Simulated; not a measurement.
# Si4Re4La2, a composed functional: a self-consistent calculation at fixed positions

Program: an electronic-structure code (development build), plane waves with its own PAW datasets. The cell is strained, with displaced atoms. It was generated, and needn't be a real material.

## Input

Lengths are in Å, energies in eV and positions fractional. Keys for the starting density, mixing and convergence are left out.

```yaml
crystal:
  lattice:
    - [-0.034254, 4.165937, 0.11697]
    - [4.325258, -0.035003, -0.050931]
    - [2.271982, 1.768637, -10.321677]
  atoms:
    - { symbol: Si, position: [0.601052, 0.338692, 0.26797] }
    - { symbol: Si, position: [0.342753, 0.659564, 0.69733] }
    - { symbol: Re, position: [0.008243, 0.668039, 0.564488] }
    - { symbol: Re, position: [0.971445, 0.227475, 0.447803] }
    - { symbol: Re, position: [0.451398, 0.270325, 0.561391] }
    - { symbol: Re, position: [0.540807, 0.815653, 0.403053] }
    - { symbol: La, position: [0.097925, 0.930035, 0.17857] }
    - { symbol: La, position: [0.849536, 0.143974, 0.823698] }
    - { symbol: Si, position: [0.713732, 0.463425, 0.069992] }
    - { symbol: Si, position: [0.289748, 0.587286, 0.916017] }
kpoints:
  mp_grid: { grid: [5, 4, 2], shift: [0.5, 0.0, 0.5] }
magnetization:
  spin_polarized: false
scf:
  occupations: { method: methfessel_paxton, width: 0.0115 }
  lower_state_search: "off"
hamiltonian:
  pseudopotentials: { kind: paw }
  xc: { exchange: rpbe, correlation: pbe }
basis:
  ecutwfc: 420
```

## Result

- Free energy: -58598.7668 eV per cell, -5859.8767 eV per atom (its zero depends on the PAW datasets)
- Energy extrapolated to zero smearing: -58598.7667 eV per cell
- Valence electrons: 98
- k-points at the start of the run: 20
- Spin: not polarised

Electrons near each atom are the smooth valence density's integral over a sphere (radii in Å: Si 1.40, Re 1.40, La 1.40). The spheres may overlap, only waves up to 11 Å⁻¹ are summed, and the values aren't ionic charges.

| Atom | Electrons |
|---|---|
| Si 1 | 3.97 |
| Si 2 | 4.22 |
| Re 3 | 14.31 |
| Re 4 | 14.18 |
| Re 5 | 14.19 |
| Re 6 | 13.93 |
| La 7 | 8.33 |
| La 8 | 8.28 |
| Si 9 | 3.62 |
| Si 10 | 3.41 |

Long-wave Fourier components of the smooth valence density, as its integral over the cell times exp(-iG·r), in electrons:

| h k l | d, Å | Re | Im |
|---|---|---|---|
| 0 0 1 | 10.340 | -37.7 | -1.72 |
| 0 0 2 | 5.170 | 19.7 | 0.85 |
| 0 1 1 | 4.252 | 7.81 | -5.06 |
| 0 1 0 | 4.213 | 2.71 | -3.81 |
| 1 0 0 | 4.124 | 5.60 | 1.82 |
| 1 0 1 | 4.035 | 2.30 | 2.82 |
| 0 1 2 | 3.702 | -4.88 | 4.21 |
| 1 0 -1 | 3.654 | 0.59 | -1.47 |
| 0 1 -1 | 3.625 | -2.40 | 8.78 |
| 1 0 2 | 3.476 | -8.20 | -4.74 |
| 0 0 3 | 3.447 | -17.5 | 1.43 |
| 0 1 3 | 3.024 | -3.92 | 0.43 |
| 1 -1 0 | 3.021 | -2.72 | 2.15 |
| 1 0 -2 | 3.020 | 9.66 | 3.18 |

This state isn't known to be the ground state.
